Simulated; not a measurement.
# Cr2O4, PBE +U: a self-consistent calculation at fixed positions

Program: an electronic-structure code (development build), plane waves with its own PAW datasets. The cell is a known structure type with other elements put in, at an estimated volume. It was generated, and needn't be a real material.

## Input

Lengths are in Å, energies in eV and positions fractional. Keys for the starting density, mixing and convergence are left out.

```yaml
crystal:
  lattice:
    - [4.40245426, 0.0, 0.0]
    - [0.0, 4.40245426, 0.0]
    - [0.0, 0.0, 2.89396069]
  atoms:
    - { symbol: Cr, position: [0.0, 0.0, 0.0], spin: 2.0 }
    - { symbol: Cr, position: [0.5, 0.5, 0.5], spin: 2.0 }
    - { symbol: O, position: [0.304, 0.304, 0.0] }
    - { symbol: O, position: [0.696, 0.696, 0.0] }
    - { symbol: O, position: [0.804, 0.196, 0.5] }
    - { symbol: O, position: [0.196, 0.804, 0.5] }
kpoints:
  mp_grid: { grid: [4, 4, 6], shift: [0.5, 0.5, 0.0] }
magnetization:
  spin_polarized: true
scf:
  occupations: { method: fermi_dirac, width: 0.0842 }
hamiltonian:
  pseudopotentials: { kind: paw }
  xc: pbe
  hubbard:
    projectors: all-electron-ortho-atomic
    sites: [{ species: Cr, l: d, u_eff: 2.58 }]
basis:
  ecutwfc: 420
```

## Result

- Free energy: -9022.4104 eV per cell, -1503.7351 eV per atom (its zero depends on the PAW datasets)
- Energy extrapolated to zero smearing: -9022.3986 eV per cell
- Valence electrons: 52
- k-points at the start of the run: 12
- Spin: collinear
- Total spin moment of the cell: about 4.0 μB

Electrons near each atom are the smooth valence density's integral over a sphere (radii in Å: Cr 1.40, O 0.95). The spheres may overlap, only waves up to 11 Å⁻¹ are summed, and the values aren't ionic charges. The spin moments are the program's own, from other spheres that don't overlap.

| Atom | Electrons | Spin moment, μB |
|---|---|---|
| Cr 1 | 14.83 | 1.91 |
| Cr 2 | 14.83 | 1.91 |
| O 3 | 5.76 | -0.17 |
| O 4 | 5.76 | -0.17 |
| O 5 | 5.76 | -0.17 |
| O 6 | 5.76 | -0.17 |

Long-wave Fourier components of the smooth valence density, as its integral over the cell times exp(-iG·r), in electrons:

| h k l | d, Å | Re | Im |
|---|---|---|---|
| 1 1 0 | 3.113 | 20.8 | 0.00 |
| 1 -1 0 | 3.113 | 20.8 | 0.00 |
| 0 1 1 | 2.418 | 10.7 | 0.00 |
| 0 1 -1 | 2.418 | 10.7 | 0.00 |
| 1 0 1 | 2.418 | 10.7 | 0.00 |
| 1 0 -1 | 2.418 | 10.7 | 0.00 |
| 0 2 0 | 2.201 | 3.92 | 0.00 |
| 2 0 0 | 2.201 | 3.92 | 0.00 |
| 1 1 1 | 2.120 | -11.6 | 0.00 |
| 1 1 -1 | 2.120 | -11.6 | 0.00 |
| 1 -1 1 | 2.120 | 11.6 | 0.00 |
| 1 -1 -1 | 2.120 | 11.6 | 0.00 |
| 1 2 0 | 1.969 | 7.06 | 0.00 |
| 1 -2 0 | 1.969 | -7.06 | 0.00 |

This state isn't known to be the ground state.
